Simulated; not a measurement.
# MoOs, r2SCAN: a self-consistent calculation at fixed positions

Program: an electronic-structure code (development build), plane waves with its own PAW datasets. The cell is a known structure type with other elements put in, at an estimated volume. It was generated, and needn't be a real material.

## Input

Lengths are in Å, energies in eV and positions fractional. Keys for the starting density, mixing and convergence are left out.

```yaml
crystal:
  lattice:
    - [0.0, 2.22080683, 2.22080683]
    - [2.22080683, 0.0, 2.22080683]
    - [2.22080683, 2.22080683, 0.0]
  atoms:
    - { symbol: Mo, position: [0.0, 0.0, 0.0] }
    - { symbol: Os, position: [0.5, 0.5, 0.5] }
kpoints:
  mp_grid: { grid: [7, 7, 7], shift: [0.0, 0.0, 0.0] }
magnetization:
  spin_polarized: false
scf:
  occupations: { method: methfessel_paxton, width: 0.051 }
  lower_state_search: "off"
hamiltonian:
  pseudopotentials: { kind: paw }
  xc: r2scan
basis:
  ecutwfc: 500
```

## Result

- Free energy: -16356.2313 eV per cell, -8178.1157 eV per atom (its zero depends on the PAW datasets)
- Energy extrapolated to zero smearing: -16356.2311 eV per cell
- Valence electrons: 30
- k-points at the start of the run: 20
- Spin: not polarised

Electrons near each atom are the smooth valence density's integral over a sphere (radii in Å: Mo 1.40, Os 1.40). The spheres may overlap, only waves up to 11 Å⁻¹ are summed, and the values aren't ionic charges.

| Atom | Electrons |
|---|---|
| Mo 1 | 15.12 |
| Os 2 | 17.01 |

Long-wave Fourier components of the smooth valence density, as its integral over the cell times exp(-iG·r), in electrons:

| h k l | d, Å | Re | Im |
|---|---|---|---|
| 0 0 1 | 2.564 | -1.17 | 0.00 |
| 0 1 0 | 2.564 | -1.17 | 0.00 |
| 1 0 0 | 2.564 | -1.17 | 0.00 |
| 1 1 1 | 2.564 | -1.17 | 0.00 |
| 0 1 1 | 2.221 | 11.5 | 0.00 |
| 1 0 1 | 2.221 | 11.5 | 0.00 |
| 1 1 0 | 2.221 | 11.5 | 0.00 |
| 0 1 -1 | 1.570 | 5.42 | 0.00 |
| 1 0 -1 | 1.570 | 5.42 | 0.00 |
| 1 1 2 | 1.570 | 5.42 | 0.00 |
| 1 2 1 | 1.570 | 5.42 | 0.00 |
| 1 -1 0 | 1.570 | 5.42 | 0.00 |
| 2 1 1 | 1.570 | 5.42 | 0.00 |
| 0 1 2 | 1.339 | -0.25 | 0.00 |

This state isn't known to be the ground state.
